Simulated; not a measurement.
# BaEr2CoAs5, a composed functional: a self-consistent calculation at fixed positions

Program: an electronic-structure code (development build), plane waves with its own PAW datasets. The cell is a known structure type with other elements put in, at an estimated volume. It was generated, and needn't be a real material.

## Input

Lengths are in Å, energies in eV and positions fractional. Keys for the starting density, mixing and convergence are left out.

```yaml
crystal:
  lattice:
    - [0.0, 6.635335, 0.0]
    - [4.293993, 0.0, 0.0]
    - [2.146997, 3.317667, -6.566911]
  atoms:
    - { symbol: Ba, position: [0.0, 0.0, 0.0] }
    - { symbol: Er, position: [0.7038, 0.2038, 0.5924] }
    - { symbol: Er, position: [0.2962, 0.7962, 0.4076] }
    - { symbol: Co, position: [0.5, 0.5, 0.0] }
    - { symbol: As, position: [0.5, 0.0, 0.0] }
    - { symbol: As, position: [0.107, 0.348, 0.304] }
    - { symbol: As, position: [0.589, 0.348, 0.304] }
    - { symbol: As, position: [0.893, 0.652, 0.696] }
    - { symbol: As, position: [0.411, 0.652, 0.696] }
kpoints:
  mp_grid: { grid: [3, 5, 3], shift: [0.0, 0.0, 0.5] }
magnetization:
  spin_polarized: false
scf:
  occupations: { method: gaussian, width: 0.0427 }
  lower_state_search: standard
hamiltonian:
  pseudopotentials: { kind: paw }
  xc: { exchange: r2scan, correlation: pbe }
basis:
  ecutwfc: 500
```

## Result

- Free energy: -59609.3973 eV per cell, -6623.2664 eV per atom (its zero depends on the PAW datasets)
- Energy extrapolated to zero smearing: -59609.3865 eV per cell
- Valence electrons: 146
- k-points at the start of the run: 23 (the crystal's symmetry wasn't imposed)
- Spin: not polarised

Electrons near each atom are the smooth valence density's integral over a sphere (radii in Å: Ba 1.40, Er 1.40, Co 1.39, As 1.40). The spheres may overlap, only waves up to 11 Å⁻¹ are summed, and the values aren't ionic charges.

| Atom | Electrons |
|---|---|
| Ba 1 | 7.36 |
| Er 2 | 20.31 |
| Er 3 | 20.31 |
| Co 4 | 17.15 |
| As 5 | 14.57 |
| As 6 | 14.24 |
| As 7 | 14.24 |
| As 8 | 14.24 |
| As 9 | 14.24 |

Long-wave Fourier components of the smooth valence density, as its integral over the cell times exp(-iG·r), in electrons:

| h k l | d, Å | Re | Im |
|---|---|---|---|
| 0 0 1 | 6.567 | -14.2 | 0.00 |
| 1 0 0 | 5.922 | -34.5 | 0.00 |
| 1 0 1 | 5.922 | -34.5 | 0.00 |
| 0 1 1 | 4.081 | -14.8 | 0.00 |
| 0 1 0 | 4.081 | -14.8 | 0.00 |
| 1 0 -1 | 3.654 | 6.91 | -0.01 |
| 1 0 2 | 3.654 | 6.91 | -0.01 |
| 1 1 1 | 3.605 | -22.8 | 0.00 |
| 1 -1 0 | 3.605 | -22.8 | 0.00 |
| 2 0 1 | 3.318 | 16.0 | 0.00 |
| 0 0 2 | 3.284 | 6.68 | 0.00 |
| 1 -1 -1 | 3.160 | 30.5 | 0.00 |
| 1 1 2 | 3.160 | 30.5 | 0.00 |
| 1 1 0 | 3.160 | 30.5 | 0.00 |

This state isn't known to be the ground state.
